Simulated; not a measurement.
# F6TiK2, r2SCAN: a self-consistent calculation at fixed positions

Program: an electronic-structure code (development build), plane waves with its own PAW datasets. The cell is disordered. It was generated, and needn't be a real material.

## Input

Lengths are in Å, energies in eV and positions fractional. Keys for the starting density, mixing and convergence are left out.

```yaml
crystal:
  lattice:
    - [5.665078, 0.019693, 0.152825]
    - [-0.254989, 4.994864, -0.111427]
    - [0.140303, 0.012709, 5.247886]
  atoms:
    - { symbol: F, position: [0.519714, 0.679319, 0.886456] }
    - { symbol: F, position: [0.771317, 0.537904, 0.766066] }
    - { symbol: F, position: [0.041871, 0.790784, 0.013351] }
    - { symbol: F, position: [0.535628, 0.173849, 0.392183] }
    - { symbol: F, position: [0.866094, 0.092044, 0.70299] }
    - { symbol: F, position: [0.207767, 0.156728, 0.37961] }
    - { symbol: Ti, position: [0.871315, 0.378058, 0.171382] }
    - { symbol: K, position: [0.373339, 0.665844, 0.379839] }
    - { symbol: K, position: [0.367496, 0.170269, 0.876238] }
kpoints:
  mp_grid: { grid: [3, 4, 4], shift: [0.0, 0.0, 0.0] }
magnetization:
  spin_polarized: false
scf:
  occupations: { method: fermi_dirac }
  lower_state_search: "off"
hamiltonian:
  pseudopotentials: { kind: paw }
  xc: r2scan
basis:
  ecutwfc: 500
```

## Result

- Free energy: -10445.3614 eV per cell, -1160.5957 eV per atom (its zero depends on the PAW datasets)
- Energy extrapolated to zero smearing: -10445.2166 eV per cell
- Valence electrons: 72
- k-points at the start of the run: 26
- Spin: not polarised

Electrons near each atom are the smooth valence density's integral over a sphere (radii in Å: F 0.96, Ti 1.40, K 1.40). The spheres may overlap, only waves up to 11 Å⁻¹ are summed, and the values aren't ionic charges.

| Atom | Electrons |
|---|---|
| F 1 | 6.63 |
| F 2 | 6.57 |
| F 3 | 6.62 |
| F 4 | 6.66 |
| F 5 | 6.57 |
| F 6 | 6.65 |
| Ti 7 | 10.03 |
| K 8 | 7.85 |
| K 9 | 7.86 |

Long-wave Fourier components of the smooth valence density, as its integral over the cell times exp(-iG·r), in electrons:

| h k l | d, Å | Re | Im |
|---|---|---|---|
| 1 0 0 | 5.653 | -2.78 | 2.05 |
| 0 0 1 | 5.241 | 4.74 | -0.22 |
| 0 1 0 | 4.996 | -2.00 | -7.68 |
| 1 0 1 | 3.949 | -2.23 | 2.20 |
| 1 -1 0 | 3.834 | -1.23 | -7.74 |
| 1 0 -1 | 3.746 | 15.3 | 6.17 |
| 1 1 0 | 3.659 | 3.22 | -11.1 |
| 0 1 -1 | 3.651 | 0.22 | 6.49 |
| 0 1 1 | 3.583 | -11.4 | 11.2 |
| 1 -1 1 | 3.171 | -0.97 | 3.48 |
| 1 1 1 | 3.030 | -1.20 | -2.33 |
| 1 -1 -1 | 3.023 | 0.39 | -17.1 |
| 1 1 -1 | 2.972 | -1.10 | -3.40 |
| 2 0 0 | 2.826 | 3.49 | 14.0 |

This state isn't known to be the ground state.
